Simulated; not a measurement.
# B4V10Ru2, PBE: a self-consistent calculation at fixed positions

Program: an electronic-structure code (development build), plane waves with its own PAW datasets. The cell is a known structure type with other elements put in, at an estimated volume. It was generated, and needn't be a real material.

## Input

Lengths are in Å, energies in eV and positions fractional. Keys for the starting density, mixing and convergence are left out.

```yaml
crystal:
  lattice:
    - [0.0, 5.840258, 0.0]
    - [5.840258, 0.0, 0.0]
    - [2.920129, 2.920129, -5.423096]
  atoms:
    - { symbol: B, position: [0.875, 0.375, 0.0] }
    - { symbol: B, position: [0.375, 0.125, 0.0] }
    - { symbol: B, position: [0.125, 0.625, 0.0] }
    - { symbol: B, position: [0.625, 0.875, 0.0] }
    - { symbol: V, position: [0.0, 0.0, 0.0] }
    - { symbol: V, position: [0.5, 0.5, 0.0] }
    - { symbol: V, position: [0.803, 0.303, 0.714] }
    - { symbol: V, position: [0.303, 0.483, 0.714] }
    - { symbol: V, position: [0.483, 0.983, 0.714] }
    - { symbol: V, position: [0.983, 0.803, 0.714] }
    - { symbol: V, position: [0.697, 0.517, 0.286] }
    - { symbol: V, position: [0.197, 0.697, 0.286] }
    - { symbol: V, position: [0.017, 0.197, 0.286] }
    - { symbol: V, position: [0.517, 0.017, 0.286] }
    - { symbol: Ru, position: [0.25, 0.25, 0.5] }
    - { symbol: Ru, position: [0.75, 0.75, 0.5] }
kpoints:
  mp_grid: { grid: [4, 4, 4], shift: [0.0, 0.0, 0.5] }
magnetization:
  spin_polarized: false
scf:
  occupations: { method: gaussian, width: 0.0146 }
  lower_state_search: "off"
hamiltonian:
  pseudopotentials: { kind: paw }
  xc: pbe
basis:
  ecutwfc: 420
```

## Result

- Free energy: -41510.4120 eV per cell, -2594.4008 eV per atom (its zero depends on the PAW datasets)
- Energy extrapolated to zero smearing: -41510.4113 eV per cell
- Valence electrons: 174
- k-points at the start of the run: 11
- Spin: not polarised

Electrons near each atom are the smooth valence density's integral over a sphere (radii in Å: B 1.15, V 1.40, Ru 1.40). The spheres may overlap, only waves up to 11 Å⁻¹ are summed, and the values aren't ionic charges.

| Atom | Electrons |
|---|---|
| B 1 | 3.01 |
| B 2 | 3.01 |
| B 3 | 3.01 |
| B 4 | 3.01 |
| V 5 | 12.70 |
| V 6 | 12.70 |
| V 7 | 12.59 |
| V 8 | 12.59 |
| V 9 | 12.59 |
| V 10 | 12.59 |
| V 11 | 12.59 |
| V 12 | 12.59 |
| V 13 | 12.59 |
| V 14 | 12.59 |
| Ru 15 | 15.75 |
| Ru 16 | 15.75 |

Long-wave Fourier components of the smooth valence density, as its integral over the cell times exp(-iG·r), in electrons:

| h k l | d, Å | Re | Im |
|---|---|---|---|
| 0 0 1 | 5.423 | -15.2 | 0.00 |
| 1 1 1 | 4.130 | 17.2 | 0.00 |
| 1 -1 0 | 4.130 | 17.2 | 0.00 |
| 1 1 0 | 3.285 | -1.63 | 0.00 |
| 1 1 2 | 3.285 | -1.63 | 0.00 |
| 1 -1 1 | 3.285 | -1.63 | 0.00 |
| 1 -1 -1 | 3.285 | -1.63 | 0.00 |
| 0 2 1 | 2.920 | 7.36 | 0.00 |
| 2 0 1 | 2.920 | 7.36 | 0.00 |
| 0 0 2 | 2.712 | -17.8 | 0.00 |
| 0 2 0 | 2.571 | 3.81 | 0.00 |
| 0 2 2 | 2.571 | 3.81 | 0.00 |
| 2 0 0 | 2.571 | 3.81 | 0.00 |
| 2 0 2 | 2.571 | 3.81 | 0.00 |

This state isn't known to be the ground state.
